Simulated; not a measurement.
# Li5O6Re, PBE: a self-consistent calculation at fixed positions

Program: an electronic-structure code (development build), plane waves with its own PAW datasets. The cell matches entry 1535231 of the Crystallography Open Database, at 1.015 times its volume per atom.

## Input

Lengths are in Å, energies in eV and positions fractional. Keys for the starting density, mixing and convergence are left out.

```yaml
crystal:
  lattice:
    - [2.546466, 4.387314, 0.0]
    - [2.546466, -4.387314, 0.0]
    - [1.748494, 0.0, -4.742057]
  atoms:
    - { symbol: Li, position: [0.6686, 0.3314, 0.0] }
    - { symbol: Li, position: [0.3314, 0.6686, 0.0] }
    - { symbol: Li, position: [0.8238, 0.1762, 0.5] }
    - { symbol: Li, position: [0.1762, 0.8238, 0.5] }
    - { symbol: O, position: [0.6184, 0.9228, 0.2361] }
    - { symbol: O, position: [0.0772, 0.3816, 0.7639] }
    - { symbol: O, position: [0.3816, 0.0772, 0.7639] }
    - { symbol: O, position: [0.9228, 0.6184, 0.2361] }
    - { symbol: O, position: [0.7756, 0.7756, 0.7723] }
    - { symbol: O, position: [0.2244, 0.2244, 0.2277] }
    - { symbol: Li, position: [0.5, 0.5, 0.5] }
    - { symbol: Re, position: [0.0, 0.0, 0.0] }
kpoints:
  mp_grid: { grid: [4, 4, 4], shift: [0.5, 0.5, 0.5] }
magnetization:
  spin_polarized: false
scf:
  occupations: { method: fermi_dirac }
  lower_state_search: "off"
hamiltonian:
  pseudopotentials: { kind: paw }
  xc: pbe
basis:
  ecutwfc: 420
```

## Result

- Free energy: -15305.1839 eV per cell, -1275.4320 eV per atom (its zero depends on the PAW datasets)
- Energy extrapolated to zero smearing: -15305.1839 eV per cell
- Valence electrons: 66
- k-points at the start of the run: 20
- Spin: not polarised

Electrons near each atom are the smooth valence density's integral over a sphere (radii in Å: Li 1.40, O 0.95, Re 1.40). The spheres may overlap, only waves up to 11 Å⁻¹ are summed, and the values aren't ionic charges.

| Atom | Electrons |
|---|---|
| Li 1 | 3.50 |
| Li 2 | 3.50 |
| Li 3 | 3.35 |
| Li 4 | 3.35 |
| O 5 | 5.75 |
| O 6 | 5.75 |
| O 7 | 5.75 |
| O 8 | 5.75 |
| O 9 | 5.74 |
| O 10 | 5.74 |
| Li 11 | 3.41 |
| Re 12 | 14.91 |

Long-wave Fourier components of the smooth valence density, as its integral over the cell times exp(-iG·r), in electrons:

| h k l | d, Å | Re | Im |
|---|---|---|---|
| 0 0 1 | 4.742 | 12.2 | 0.00 |
| 1 -1 0 | 4.387 | 11.4 | 0.00 |
| 1 0 0 | 4.197 | 11.2 | 0.00 |
| 0 1 0 | 4.197 | 11.2 | 0.00 |
| 1 0 1 | 3.760 | 9.78 | 0.00 |
| 0 1 1 | 3.760 | 9.78 | 0.00 |
| 1 -1 1 | 3.220 | 7.57 | 0.00 |
| 1 -1 -1 | 3.220 | 7.57 | 0.00 |
| 1 0 -1 | 2.755 | 4.52 | 0.00 |
| 0 1 -1 | 2.755 | 4.52 | 0.00 |
| 1 1 1 | 2.511 | 3.91 | 0.00 |
| 1 -2 0 | 2.495 | 4.04 | 0.00 |
| 2 -1 0 | 2.495 | 4.04 | 0.00 |
| 1 0 2 | 2.400 | 1.39 | 0.00 |

This state isn't known to be the ground state.
